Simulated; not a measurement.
# Ni2NdSi2, r2SCAN: a self-consistent calculation at fixed positions

Program: an electronic-structure code (development build), plane waves with its own PAW datasets. The cell matches entry 1537828 of the Crystallography Open Database, at 0.975 times its volume per atom.

## Input

Lengths are in Å, energies in eV and positions fractional. Keys for the starting density, mixing and convergence are left out.

```yaml
crystal:
  lattice:
    - [-1.99374289, 1.99374289, 4.75781807]
    - [1.99374289, -1.99374289, 4.75781807]
    - [1.99374289, 1.99374289, -4.75781807]
  atoms:
    - { symbol: Ni, position: [0.75, 0.25, 0.5], spin: 2.0 }
    - { symbol: Ni, position: [0.25, 0.75, 0.5], spin: 2.0 }
    - { symbol: Nd, position: [0.0, 0.0, 0.0], spin: 3.0 }
    - { symbol: Si, position: [0.371, 0.371, 0.0] }
    - { symbol: Si, position: [0.629, 0.629, 0.0] }
kpoints:
  mp_grid: { grid: [5, 5, 6], shift: [0.0, 0.0, 0.0] }
magnetization:
  spin_polarized: true
scf:
  occupations: { method: cold, width: 0.1752 }
hamiltonian:
  pseudopotentials: { kind: paw }
  xc: r2scan
basis:
  ecutwfc: 500
```

## Result

- Free energy: -20317.9754 eV per cell, -4063.5951 eV per atom (its zero depends on the PAW datasets)
- Energy extrapolated to zero smearing: -20317.9789 eV per cell
- Valence electrons: 58
- k-points at the start of the run: 48
- Spin: collinear
- Total spin moment of the cell: about 3.5 μB

Electrons near each atom are the smooth valence density's integral over a sphere (radii in Å: Ni 1.38, Nd 1.40, Si 1.40). The spheres may overlap, only waves up to 11 Å⁻¹ are summed, and the values aren't ionic charges. The spin moments are the program's own, from other spheres that don't overlap.

| Atom | Electrons | Spin moment, μB |
|---|---|---|
| Ni 1 | 18.04 | 0.16 |
| Ni 2 | 18.04 | 0.16 |
| Nd 3 | 11.59 | 3.08 |
| Si 4 | 3.77 | 0.00 |
| Si 5 | 3.77 | 0.00 |

Long-wave Fourier components of the smooth valence density, as its integral over the cell times exp(-iG·r), in electrons:

| h k l | d, Å | Re | Im |
|---|---|---|---|
| 1 1 -1 | 4.758 | -22.2 | 0.00 |
| 0 1 -1 | 3.678 | 5.77 | 0.00 |
| 0 1 0 | 3.678 | 5.77 | 0.00 |
| 1 0 0 | 3.678 | 5.77 | 0.00 |
| 1 0 -1 | 3.678 | 5.77 | 0.00 |
| 0 0 1 | 2.820 | -18.8 | 0.00 |
| 1 -1 0 | 2.820 | -18.8 | 0.00 |
| 1 2 -1 | 2.482 | 5.72 | 0.00 |
| 1 2 -2 | 2.482 | 5.72 | 0.00 |
| 2 1 -1 | 2.482 | 5.72 | 0.00 |
| 2 1 -2 | 2.482 | 5.72 | 0.00 |
| 0 2 -1 | 2.426 | 28.8 | 0.00 |
| 1 1 0 | 2.426 | 28.8 | 0.00 |
| 1 1 -2 | 2.426 | 28.8 | 0.00 |

This state isn't known to be the ground state. An open f shell has many self-consistent states, and a run often ends in a higher one.
